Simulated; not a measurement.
# Cd2C2Cl6, PBE: a self-consistent calculation at fixed positions

Program: an electronic-structure code (development build), plane waves with its own PAW datasets. The cell is a known structure type with other elements put in, then strained and with its atoms displaced. It was generated, and needn't be a real material.

## Input

Lengths are in Å, energies in eV and positions fractional. Keys for the starting density, mixing and convergence are left out.

```yaml
crystal:
  lattice:
    - [3.12394, 5.586466, 0.191371]
    - [-2.984814, 5.506141, -0.104855]
    - [-2.704167, 1.863744, 6.9917]
  atoms:
    - { symbol: Cd, position: [0.995353, 0.006966, 0.992861] }
    - { symbol: Cd, position: [0.50022, 0.99991, 0.504863] }
    - { symbol: C, position: [0.254345, 0.501058, 0.750664] }
    - { symbol: C, position: [0.753412, 0.494988, 0.252045] }
    - { symbol: Cl, position: [0.506738, 0.246573, 0.748326] }
    - { symbol: Cl, position: [0.241975, 0.768648, 0.744209] }
    - { symbol: Cl, position: [0.991971, 0.500575, 0.751184] }
    - { symbol: Cl, position: [0.48554, 0.763782, 0.247592] }
    - { symbol: Cl, position: [0.752914, 0.240887, 0.247329] }
    - { symbol: Cl, position: [0.007109, 0.504572, 0.250819] }
kpoints:
  mp_grid: { grid: [4, 4, 3], shift: [0.0, 0.5, 0.0] }
magnetization:
  spin_polarized: false
scf:
  occupations: { method: gaussian, width: 0.0767 }
  lower_state_search: "off"
hamiltonian:
  pseudopotentials: { kind: paw }
  xc: pbe
basis:
  ecutwfc: 420
```

## Result

- Free energy: -23481.4413 eV per cell, -2348.1441 eV per atom (its zero depends on the PAW datasets)
- Energy extrapolated to zero smearing: -23481.4354 eV per cell
- Valence electrons: 90
- k-points at the start of the run: 24
- Spin: not polarised

Electrons near each atom are the smooth valence density's integral over a sphere (radii in Å: Cd 1.40, C 1.06, Cl 1.28). The spheres may overlap, only waves up to 11 Å⁻¹ are summed, and the values aren't ionic charges.

| Atom | Electrons |
|---|---|
| Cd 1 | 18.69 |
| Cd 2 | 18.69 |
| C 3 | 4.76 |
| C 4 | 4.67 |
| Cl 5 | 6.69 |
| Cl 6 | 6.59 |
| Cl 7 | 6.47 |
| Cl 8 | 6.55 |
| Cl 9 | 6.60 |
| Cl 10 | 6.50 |

Long-wave Fourier components of the smooth valence density, as its integral over the cell times exp(-iG·r), in electrons:

| h k l | d, Å | Re | Im |
|---|---|---|---|
| 0 0 1 | 7.101 | -0.13 | 1.37 |
| 1 1 0 | 5.348 | 0.23 | -0.25 |
| 1 0 0 | 5.343 | 0.37 | 0.30 |
| 0 1 1 | 5.039 | 0.06 | 0.35 |
| 1 1 1 | 4.946 | 17.9 | 0.06 |
| 0 1 0 | 4.880 | 18.3 | -0.68 |
| 1 0 -1 | 4.646 | 17.9 | 0.42 |
| 1 0 1 | 3.972 | 45.2 | 0.85 |
| 1 1 -1 | 3.815 | 44.2 | -0.62 |
| 0 1 2 | 3.617 | 42.9 | -0.51 |
| 0 0 2 | 3.550 | -0.23 | -0.02 |
| 0 1 -1 | 3.445 | -0.09 | -1.82 |
| 1 1 2 | 3.401 | -0.22 | 1.48 |
| 1 0 -2 | 3.206 | -0.03 | -1.80 |

This state isn't known to be the ground state.
